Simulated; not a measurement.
# O6PtNa2H6, r2SCAN: a self-consistent calculation at fixed positions

Program: an electronic-structure code (development build), plane waves with its own PAW datasets. The cell is a slab in vacuum. It was generated, and needn't be a real material.

## Input

Lengths are in Å, energies in eV and positions fractional. Keys for the starting density, mixing and convergence are left out.

```yaml
crystal:
  lattice:
    - [5.746494, 0.0, 0.0]
    - [2.852971, 4.964377, 0.0]
    - [0.0, 0.0, 14.610195]
  atoms:
    - { symbol: O, position: [0.298906, 0.732281, 0.037323] }
    - { symbol: O, position: [0.978379, 0.304365, 0.042252] }
    - { symbol: O, position: [0.733516, 0.975655, 0.04562] }
    - { symbol: O, position: [0.711253, 0.264959, 0.195307] }
    - { symbol: O, position: [0.025074, 0.70537, 0.200173] }
    - { symbol: O, position: [0.272991, 0.024747, 0.198338] }
    - { symbol: Pt, position: [0.000114, 0.003173, 0.278455] }
    - { symbol: Na, position: [0.326664, 0.339148, 0.282346] }
    - { symbol: Na, position: [0.660975, 0.669671, 0.282411] }
    - { symbol: H, position: [0.357624, 0.797683, 0.091547] }
    - { symbol: H, position: [0.856026, 0.340386, 0.09295] }
    - { symbol: H, position: [0.806304, 0.852297, 0.085441] }
    - { symbol: H, position: [0.651564, 0.201278, 0.151765] }
    - { symbol: H, position: [0.146979, 0.660406, 0.15068] }
    - { symbol: H, position: [0.199937, 0.151518, 0.149769] }
kpoints:
  mp_grid: { grid: [4, 4, 1], shift: [0.5, 0.0, 0.0] }
magnetization:
  spin_polarized: false
scf:
  occupations: { method: fermi_dirac }
  lower_state_search: "off"
hamiltonian:
  pseudopotentials: { kind: paw }
  xc: r2scan
basis:
  ecutwfc: 500
```

## Result

- Free energy: -19007.2714 eV per cell, -1267.1514 eV per atom (its zero depends on the PAW datasets)
- Energy extrapolated to zero smearing: -19007.0280 eV per cell
- Valence electrons: 78
- k-points at the start of the run: 8
- Spin: not polarised

Electrons near each atom are the smooth valence density's integral over a sphere (radii in Å: O 0.95, Pt 1.40, Na 1.40, H 0.66). The spheres may overlap, only waves up to 11 Å⁻¹ are summed, and the values aren't ionic charges.

| Atom | Electrons |
|---|---|
| O 1 | 5.50 |
| O 2 | 5.54 |
| O 3 | 5.68 |
| O 4 | 5.93 |
| O 5 | 5.87 |
| O 6 | 5.86 |
| Pt 7 | 17.08 |
| Na 8 | 8.36 |
| Na 9 | 8.19 |
| H 10 | 0.98 |
| H 11 | 1.07 |
| H 12 | 1.44 |
| H 13 | 1.30 |
| H 14 | 1.09 |
| H 15 | 1.09 |

Long-wave Fourier components of the smooth valence density, as its integral over the cell times exp(-iG·r), in electrons:

| h k l | d, Å | Re | Im |
|---|---|---|---|
| 0 0 1 | 14.610 | 20.8 | -59.6 |
| 0 0 2 | 7.305 | -28.9 | -11.6 |
| 1 0 0 | 4.982 | 14.0 | -0.31 |
| 1 1 0 | 4.965 | 13.5 | -0.43 |
| 0 1 0 | 4.964 | 13.8 | -0.07 |
| 0 0 3 | 4.870 | 11.9 | 20.3 |
| 1 0 1 | 4.716 | 2.26 | -10.1 |
| 1 0 -1 | 4.716 | 4.14 | 12.0 |
| 1 1 1 | 4.701 | 3.67 | -11.4 |
| 1 1 -1 | 4.701 | 2.40 | 9.66 |
| 0 1 1 | 4.700 | 2.07 | -10.2 |
| 0 1 -1 | 4.700 | 4.25 | 11.7 |
| 1 0 2 | 4.116 | -5.18 | 0.38 |
| 1 0 -2 | 4.116 | -6.48 | 3.99 |

This state isn't known to be the ground state.
